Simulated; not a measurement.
# SnBr3Mn, r2SCAN: a self-consistent calculation at fixed positions

Program: an electronic-structure code (development build), plane waves with its own PAW datasets. The cell is a known structure type with other elements put in, then strained and with its atoms displaced. It was generated, and needn't be a real material.

## Input

Lengths are in Å, energies in eV and positions fractional. Keys for the starting density, mixing and convergence are left out.

```yaml
crystal:
  lattice:
    - [5.626783, -0.00336, 0.005435]
    - [-0.00336, 5.624131, -0.007306]
    - [0.005435, -0.007306, 5.626864]
  atoms:
    - { symbol: Sn, position: [0.607064, 0.574064, 0.524704] }
    - { symbol: Br, position: [0.983337, 0.454387, 0.469211] }
    - { symbol: Br, position: [0.578289, 0.986694, 0.540535] }
    - { symbol: Br, position: [0.47133, 0.510086, 0.985587] }
    - { symbol: Mn, position: [0.040525, 0.978774, 0.030629] }
kpoints:
  mp_grid: { grid: [3, 3, 3], shift: [0.5, 0.5, 0.5] }
magnetization:
  spin_polarized: false
scf:
  occupations: { method: fermi_dirac }
  lower_state_search: "off"
hamiltonian:
  pseudopotentials: { kind: paw }
  xc: r2scan
basis:
  ecutwfc: 500
```

## Result

- Free energy: -18315.5228 eV per cell, -3663.1046 eV per atom (its zero depends on the PAW datasets)
- Energy extrapolated to zero smearing: -18315.4688 eV per cell
- Valence electrons: 50
- k-points at the start of the run: 14
- Spin: not polarised

Electrons near each atom are the smooth valence density's integral over a sphere (radii in Å: Sn 1.40, Br 1.40, Mn 1.40). The spheres may overlap, only waves up to 11 Å⁻¹ are summed, and the values aren't ionic charges.

| Atom | Electrons |
|---|---|
| Sn 1 | 12.50 |
| Br 2 | 6.28 |
| Br 3 | 6.22 |
| Br 4 | 6.05 |
| Mn 5 | 13.64 |

Long-wave Fourier components of the smooth valence density, as its integral over the cell times exp(-iG·r), in electrons:

| h k l | d, Å | Re | Im |
|---|---|---|---|
| 0 0 1 | 5.627 | -3.70 | 0.09 |
| 1 0 0 | 5.627 | -1.20 | 5.98 |
| 0 1 0 | 5.624 | -2.61 | 6.15 |
| 0 1 -1 | 3.983 | 16.6 | 0.40 |
| 1 0 1 | 3.983 | 12.4 | -17.6 |
| 1 -1 0 | 3.980 | 17.0 | -2.36 |
| 1 1 0 | 3.975 | 12.4 | -9.74 |
| 1 0 -1 | 3.975 | 16.0 | -6.60 |
| 0 1 1 | 3.973 | 15.2 | -3.84 |
| 1 -1 1 | 3.254 | 9.53 | -4.24 |
| 1 1 -1 | 3.248 | 15.7 | 8.17 |
| 1 1 1 | 3.246 | 16.4 | 5.37 |
| 1 -1 -1 | 3.244 | 11.4 | -3.41 |
| 0 0 2 | 2.813 | 23.8 | -5.89 |

This state isn't known to be the ground state.
